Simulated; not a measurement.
# CoCl2, PBE0: a self-consistent calculation at fixed positions

Program: an electronic-structure code (development build), plane waves with its own PAW datasets. The cell is a known structure type with other elements put in, at an estimated volume. It was generated, and needn't be a real material.

## Input

Lengths are in Å, energies in eV and positions fractional. Keys for the starting density, mixing and convergence are left out.

```yaml
crystal:
  lattice:
    - [0.014153, -1.845527, 2.993994]
    - [1.009509, -1.545012, -2.993994]
    - [5.117327, 1.545012, 2.993994]
  atoms:
    - { symbol: Co, position: [0.0, 0.0, 0.0] }
    - { symbol: Cl, position: [0.75, 0.25, 0.75] }
    - { symbol: Cl, position: [0.25, 0.75, 0.25] }
kpoints:
  mp_grid: { grid: [4, 4, 2], shift: [0, 0, 0] }
magnetization:
  spin_polarized: false
scf:
  occupations: { method: methfessel_paxton, width: 0.0289 }
hamiltonian:
  pseudopotentials: { kind: paw }
  xc: pbe0
basis:
  ecutwfc: 420
```

## Result

The hybrid ran on the mesh above. Its free energy and density were then corrected to a 6×6×3 mesh, by adding the change that a PBE run showed between the two meshes.

- Free energy: -7285.7264 eV per cell, -2428.5755 eV per atom (its zero depends on the PAW datasets)
- Valence electrons: 31
- k-points at the start of the run: 14
- Spin: not polarised

Electrons near each atom are the smooth valence density's integral over a sphere (radii in Å: Co 1.39, Cl 1.28). The spheres may overlap, only waves up to 11 Å⁻¹ are summed, and the values aren't ionic charges.

| Atom | Electrons |
|---|---|
| Co 1 | 16.14 |
| Cl 2 | 6.20 |
| Cl 3 | 6.20 |

Long-wave Fourier components of the smooth valence density, as the integral over the cell of the density times exp(-iG·r), in electrons:

| h k l | d, Å | Re | Im |
|---|---|---|---|
| 0 0 1 | 5.779 | 15.3 | 0.00 |
| 1 0 0 | 3.013 | 12.5 | 0.00 |
| 0 1 0 | 3.013 | 12.5 | 0.00 |
| 1 -1 1 | 2.994 | 12.5 | 0.00 |
| 0 0 2 | 2.889 | 5.70 | 0.00 |
| 1 0 1 | 2.886 | 5.68 | 0.00 |
| 0 1 -1 | 2.886 | 5.68 | 0.00 |
| 1 -1 0 | 2.866 | 5.70 | 0.00 |
| 0 1 1 | 2.499 | 16.3 | 0.00 |
| 1 0 -1 | 2.499 | 16.3 | 0.00 |
| 1 -1 2 | 2.490 | 16.4 | 0.00 |
| 1 0 2 | 2.295 | 10.6 | 0.00 |
| 0 1 -2 | 2.295 | 10.6 | 0.00 |
| 1 -1 -1 | 2.284 | 10.5 | 0.00 |

This state isn't known to be the ground state. Spin polarisation was switched off, and a magnetic state may lie much lower.
